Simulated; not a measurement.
# TiFeIn3Yb3, a composed functional: a self-consistent calculation at fixed positions

Program: an electronic-structure code (development build), plane waves with its own PAW datasets. The cell is a stack of two films. It was generated, and needn't be a real material.

## Input

Lengths are in Å, energies in eV and positions fractional. Keys for the starting density, mixing and convergence are left out.

```yaml
crystal:
  lattice:
    - [3.417225, -0.001769, 0.005635]
    - [0.002089, -4.031824, 0.003367]
    - [0.024514, -0.012404, 14.817677]
  atoms:
    - { symbol: Ti, position: [0.580937, 0.410014, 0.076587] }
    - { symbol: Fe, position: [0.117024, 0.877913, 0.072596] }
    - { symbol: In, position: [0.387018, 0.350983, 0.222129] }
    - { symbol: In, position: [0.357593, 0.327154, 0.502023] }
    - { symbol: In, position: [0.444506, 0.316192, 0.788055] }
    - { symbol: Yb, position: [0.890542, 0.83683, 0.363473] }
    - { symbol: Yb, position: [0.947599, 0.842966, 0.651435] }
    - { symbol: Yb, position: [0.869494, 0.82406, 0.921739] }
kpoints:
  mp_grid: { grid: [5, 5, 2], shift: [0.0, 0.5, 0.0] }
magnetization:
  spin_polarized: false
scf:
  occupations: { method: fermi_dirac, width: 0.0159 }
  lower_state_search: "off"
hamiltonian:
  pseudopotentials: { kind: paw }
  xc: { exchange: slater, correlation: lda }
basis:
  ecutwfc: 420
```

## Result

- Free energy: -63922.8710 eV per cell, -7990.3589 eV per atom (its zero depends on the PAW datasets)
- Energy extrapolated to zero smearing: -63922.8665 eV per cell
- Valence electrons: 139
- k-points at the start of the run: 26
- Spin: not polarised

Electrons near each atom are the smooth valence density's integral over a sphere (radii in Å: Ti 1.40, Fe 1.40, In 1.40, Yb 1.40). The spheres may overlap, only waves up to 11 Å⁻¹ are summed, and the values aren't ionic charges.

| Atom | Electrons |
|---|---|
| Ti 1 | 11.08 |
| Fe 2 | 15.69 |
| In 3 | 11.68 |
| In 4 | 11.47 |
| In 5 | 11.51 |
| Yb 6 | 22.02 |
| Yb 7 | 22.01 |
| Yb 8 | 22.19 |

Long-wave Fourier components of the smooth valence density, as its integral over the cell times exp(-iG·r), in electrons:

| h k l | d, Å | Re | Im |
|---|---|---|---|
| 0 0 1 | 14.818 | 8.80 | 0.10 |
| 0 0 2 | 7.409 | 7.66 | -0.35 |
| 0 0 3 | 4.939 | 20.3 | -6.81 |
| 0 1 0 | 4.032 | 17.1 | 29.0 |
| 0 1 1 | 3.892 | -6.24 | 10.2 |
| 0 1 -1 | 3.889 | 5.12 | -1.86 |
| 0 0 4 | 3.704 | -24.2 | 0.73 |
| 0 1 2 | 3.544 | -4.70 | 16.0 |
| 0 1 -2 | 3.539 | 15.4 | 5.17 |
| 1 0 0 | 3.417 | 24.8 | 10.4 |
| 1 0 1 | 3.332 | -10.2 | 8.29 |
| 1 0 -1 | 3.327 | 2.88 | -5.00 |
| 0 1 3 | 3.126 | 19.1 | 44.6 |
| 0 1 -3 | 3.121 | 32.7 | 41.2 |

This state isn't known to be the ground state.
